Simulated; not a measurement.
# Tl2Se4In2, r2SCAN0: a self-consistent calculation at fixed positions

Program: an electronic-structure code (development build), plane waves with its own PAW datasets. The cell is a known structure type with other elements put in, at an estimated volume. It was generated, and needn't be a real material.

## Input

Lengths are in Å, energies in eV and positions fractional. Keys for the starting density, mixing and convergence are left out.

```yaml
crystal:
  lattice:
    - [-4.045237, 4.045237, 3.428527]
    - [4.045237, -4.045237, 3.428527]
    - [4.045237, 4.045237, -3.428527]
  atoms:
    - { symbol: Tl, position: [0.25, 0.25, 0.0] }
    - { symbol: Tl, position: [0.75, 0.75, 0.0] }
    - { symbol: Se, position: [0.68, 0.18, 0.86] }
    - { symbol: Se, position: [0.18, 0.32, 0.5] }
    - { symbol: Se, position: [0.32, 0.82, 0.14] }
    - { symbol: Se, position: [0.82, 0.68, 0.5] }
    - { symbol: In, position: [0.75, 0.25, 0.5] }
    - { symbol: In, position: [0.25, 0.75, 0.5] }
kpoints:
  mp_grid: { grid: [2, 2, 2], shift: [0, 0, 0] }
magnetization:
  spin_polarized: false
scf:
  occupations: { method: fermi_dirac }
hamiltonian:
  pseudopotentials: { kind: paw }
  xc: r2scan0
basis:
  ecutwfc: 500
```

## Result

The hybrid ran on the mesh above. Its free energy and density were then corrected to a 4×4×3 mesh, by adding the change that an r2SCAN run showed between the two meshes.

- Free energy: -56050.1697 eV per cell, -7006.2712 eV per atom (its zero depends on the PAW datasets)
- Valence electrons: 116
- k-points at the start of the run: 4
- Spin: not polarised

Electrons near each atom are the smooth valence density's integral over a sphere (radii in Å: Tl 1.40, Se 1.40, In 1.40). The spheres may overlap, only waves up to 11 Å⁻¹ are summed, and the values aren't ionic charges.

| Atom | Electrons |
|---|---|
| Tl 1 | 11.14 |
| Tl 2 | 11.14 |
| Se 3 | 14.98 |
| Se 4 | 14.98 |
| Se 5 | 14.98 |
| Se 6 | 14.98 |
| In 7 | 11.34 |
| In 8 | 11.34 |

Long-wave Fourier components of the smooth valence density, as its integral over the cell times exp(-iG·r), in electrons:

| h k l | d, Å | Re | Im |
|---|---|---|---|
| 0 0 1 | 5.721 | -10.7 | 0.00 |
| 1 -1 0 | 5.721 | -10.7 | 0.00 |
| 1 -1 1 | 4.045 | 3.77 | 0.00 |
| 1 -1 -1 | 4.045 | 3.77 | 0.00 |
| 1 1 -1 | 3.429 | 15.1 | 0.00 |
| 2 -1 0 | 3.200 | 31.8 | 0.00 |
| 0 1 1 | 3.200 | 31.8 | 0.00 |
| 0 1 -2 | 3.200 | -31.8 | 0.00 |
| 1 0 1 | 3.200 | -31.8 | 0.00 |
| 1 0 -2 | 3.200 | 31.8 | 0.00 |
| 1 -2 0 | 3.200 | -31.8 | 0.00 |
| 1 -2 1 | 3.200 | 31.8 | 0.00 |
| 2 -1 -1 | 3.200 | -31.8 | 0.00 |
| 0 2 -1 | 2.941 | -6.64 | 0.00 |

This state isn't known to be the ground state.
